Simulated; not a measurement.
# Tl2Mg2Tb, r2SCAN: a self-consistent calculation at fixed positions

Program: an electronic-structure code (development build), plane waves with its own PAW datasets. The cell is a known structure type with other elements put in, at an estimated volume. It was generated, and needn't be a real material.

## Input

Lengths are in Å, energies in eV and positions fractional. Keys for the starting density, mixing and convergence are left out.

```yaml
crystal:
  lattice:
    - [2.369984, 4.10493, 0.0]
    - [-2.369984, 4.10493, 0.0]
    - [0.0, 0.0, 8.016984]
  atoms:
    - { symbol: Tl, position: [0.3333, 0.3334, 0.2641] }
    - { symbol: Tl, position: [0.6667, 0.6666, 0.7359] }
    - { symbol: Mg, position: [0.3333, 0.3334, 0.6274] }
    - { symbol: Mg, position: [0.6667, 0.6666, 0.3726] }
    - { symbol: Tb, position: [0.0, 0.0, 0.0] }
kpoints:
  mp_grid: { grid: [5, 5, 3], shift: [0.0, 0.0, 0.5] }
magnetization:
  spin_polarized: false
scf:
  occupations: { method: fermi_dirac }
  lower_state_search: standard
hamiltonian:
  pseudopotentials: { kind: paw }
  xc: r2scan
basis:
  ecutwfc: 500
```

## Result

- Free energy: -36721.6208 eV per cell, -7344.3242 eV per atom (its zero depends on the PAW datasets)
- Energy extrapolated to zero smearing: -36721.4800 eV per cell
- Valence electrons: 65
- k-points at the start of the run: 24
- Spin: not polarised

Electrons near each atom are the smooth valence density's integral over a sphere (radii in Å: Tl 1.40, Mg 1.40, Tb 1.40). The spheres may overlap, only waves up to 11 Å⁻¹ are summed, and the values aren't ionic charges.

| Atom | Electrons |
|---|---|
| Tl 1 | 11.41 |
| Tl 2 | 11.41 |
| Mg 3 | 8.85 |
| Mg 4 | 8.85 |
| Tb 5 | 16.61 |

Long-wave Fourier components of the smooth valence density, as its integral over the cell times exp(-iG·r), in electrons:

| h k l | d, Å | Re | Im |
|---|---|---|---|
| 0 0 1 | 8.017 | 2.23 | 0.00 |
| 0 1 0 | 4.105 | -3.08 | 0.00 |
| 1 1 0 | 4.105 | -3.06 | 0.00 |
| 1 0 0 | 4.105 | -3.06 | 0.00 |
| 0 0 2 | 4.008 | -4.29 | 0.00 |
| 0 1 1 | 3.654 | 14.3 | 0.00 |
| 0 1 -1 | 3.654 | 24.0 | 0.00 |
| 1 1 1 | 3.654 | 24.0 | 0.00 |
| 1 1 -1 | 3.654 | 14.3 | 0.00 |
| 1 0 1 | 3.654 | 14.3 | 0.00 |
| 1 0 -1 | 3.654 | 24.0 | 0.00 |
| 0 1 2 | 2.868 | 7.93 | 0.00 |
| 0 1 -2 | 2.868 | 27.8 | 0.00 |
| 1 1 2 | 2.868 | 27.8 | 0.00 |

This state isn't known to be the ground state.
